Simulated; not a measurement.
# ZrC, PBEsol: a self-consistent calculation at fixed positions

Program: an electronic-structure code (development build), plane waves with its own PAW datasets. The cell is strained, with displaced atoms. It was generated, and needn't be a real material.

## Input

Lengths are in Å, energies in eV and positions fractional. Keys for the starting density, mixing and convergence are left out.

```yaml
crystal:
  lattice:
    - [-0.069784, 2.409953, 2.439839]
    - [2.323496, -0.06595, 2.436006]
    - [2.280708, 2.363331, -0.023162]
  atoms:
    - { symbol: Zr, position: [0.032912, 0.003382, 0.00139] }
    - { symbol: C, position: [0.461719, 0.547566, 0.520073] }
kpoints:
  mp_grid: { grid: [6, 6, 7], shift: [0.0, 0.5, 0.0] }
magnetization:
  spin_polarized: false
scf:
  occupations: { method: cold, width: 0.0167 }
  lower_state_search: "off"
hamiltonian:
  pseudopotentials: { kind: paw }
  xc: pbesol
basis:
  ecutwfc: 420
```

## Result

- Free energy: -4376.8618 eV per cell, -2188.4309 eV per atom (its zero depends on the PAW datasets)
- Energy extrapolated to zero smearing: -4376.8618 eV per cell
- Valence electrons: 16
- k-points at the start of the run: 126
- Spin: not polarised

Electrons near each atom are the smooth valence density's integral over a sphere (radii in Å: Zr 1.40, C 1.06). The spheres may overlap, only waves up to 11 Å⁻¹ are summed, and the values aren't ionic charges.

| Atom | Electrons |
|---|---|
| Zr 1 | 10.18 |
| C 2 | 3.75 |

Long-wave Fourier components of the smooth valence density, as its integral over the cell times exp(-iG·r), in electrons:

| h k l | d, Å | Re | Im |
|---|---|---|---|
| 1 0 0 | 2.819 | 3.17 | -1.69 |
| 0 1 0 | 2.813 | 3.32 | 0.56 |
| 0 0 1 | 2.744 | 3.14 | 0.23 |
| 1 1 1 | 2.709 | 2.97 | -0.83 |
| 1 1 0 | 2.449 | 6.24 | -1.12 |
| 1 0 1 | 2.417 | 6.08 | -0.71 |
| 0 1 1 | 2.335 | 5.63 | -0.85 |
| 0 1 -1 | 1.728 | 2.97 | -0.16 |
| 1 -1 0 | 1.721 | 2.78 | -0.02 |
| 2 1 1 | 1.713 | 2.71 | -0.89 |
| 1 0 -1 | 1.700 | 2.74 | -0.15 |
| 1 2 1 | 1.680 | 2.56 | -0.85 |
| 1 1 2 | 1.641 | 2.41 | -0.66 |
| 2 1 0 | 1.477 | 0.88 | -0.66 |

This state isn't known to be the ground state.
